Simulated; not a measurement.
# IrCrS2, r2SCAN: a self-consistent calculation at fixed positions

Program: an electronic-structure code (development build), plane waves with its own PAW datasets. The cell is a known structure type with other elements put in, then strained and with its atoms displaced. It was generated, and needn't be a real material.

## Input

Lengths are in Å, energies in eV and positions fractional. Keys for the starting density, mixing and convergence are left out.

```yaml
crystal:
  lattice:
    - [1.660521, 2.876019, 0.02855]
    - [-1.609691, 2.846672, 0.070385]
    - [-0.099435, -1.794929, 6.541459]
  atoms:
    - { symbol: Ir, position: [0.071041, 0.963469, 0.008209] }
    - { symbol: Cr, position: [0.441893, 0.503469, 0.498531] }
    - { symbol: S, position: [0.199911, 0.262287, 0.641723] }
    - { symbol: S, position: [0.753051, 0.836438, 0.298274] }
kpoints:
  mp_grid: { grid: [6, 6, 3], shift: [0.0, 0.0, 0.0] }
magnetization:
  spin_polarized: false
scf:
  occupations: { method: gaussian, width: 0.0248 }
  lower_state_search: "off"
hamiltonian:
  pseudopotentials: { kind: paw }
  xc: r2scan
basis:
  ecutwfc: 500
```

## Result

- Free energy: -17139.8244 eV per cell, -4284.9561 eV per atom (its zero depends on the PAW datasets)
- Energy extrapolated to zero smearing: -17139.8234 eV per cell
- Valence electrons: 43
- k-points at the start of the run: 56
- Spin: not polarised

Electrons near each atom are the smooth valence density's integral over a sphere (radii in Å: Ir 1.40, Cr 1.40, S 1.32). The spheres may overlap, only waves up to 11 Å⁻¹ are summed, and the values aren't ionic charges.

| Atom | Electrons |
|---|---|
| Ir 1 | 15.55 |
| Cr 2 | 14.71 |
| S 3 | 6.03 |
| S 4 | 5.62 |

Long-wave Fourier components of the smooth valence density, as its integral over the cell times exp(-iG·r), in electrons:

| h k l | d, Å | Re | Im |
|---|---|---|---|
| 0 0 1 | 6.570 | -2.30 | -1.78 |
| 0 0 2 | 3.285 | 17.7 | -2.19 |
| 1 0 0 | 2.829 | 0.77 | -7.25 |
| 1 1 -1 | 2.816 | 1.14 | -4.68 |
| 0 1 0 | 2.803 | 0.96 | 1.89 |
| 1 1 0 | 2.772 | 13.3 | 1.78 |
| 1 0 -1 | 2.751 | 12.6 | -0.17 |
| 0 1 -1 | 2.680 | 13.7 | 4.26 |
| 0 1 1 | 2.487 | 18.6 | 1.01 |
| 1 0 1 | 2.469 | 17.1 | 0.04 |
| 1 1 -2 | 2.437 | 17.7 | 0.37 |
| 1 1 1 | 2.354 | 2.32 | -4.75 |
| 1 0 -2 | 2.321 | 1.81 | -5.63 |
| 0 1 -2 | 2.250 | 0.55 | 1.41 |

This state isn't known to be the ground state.
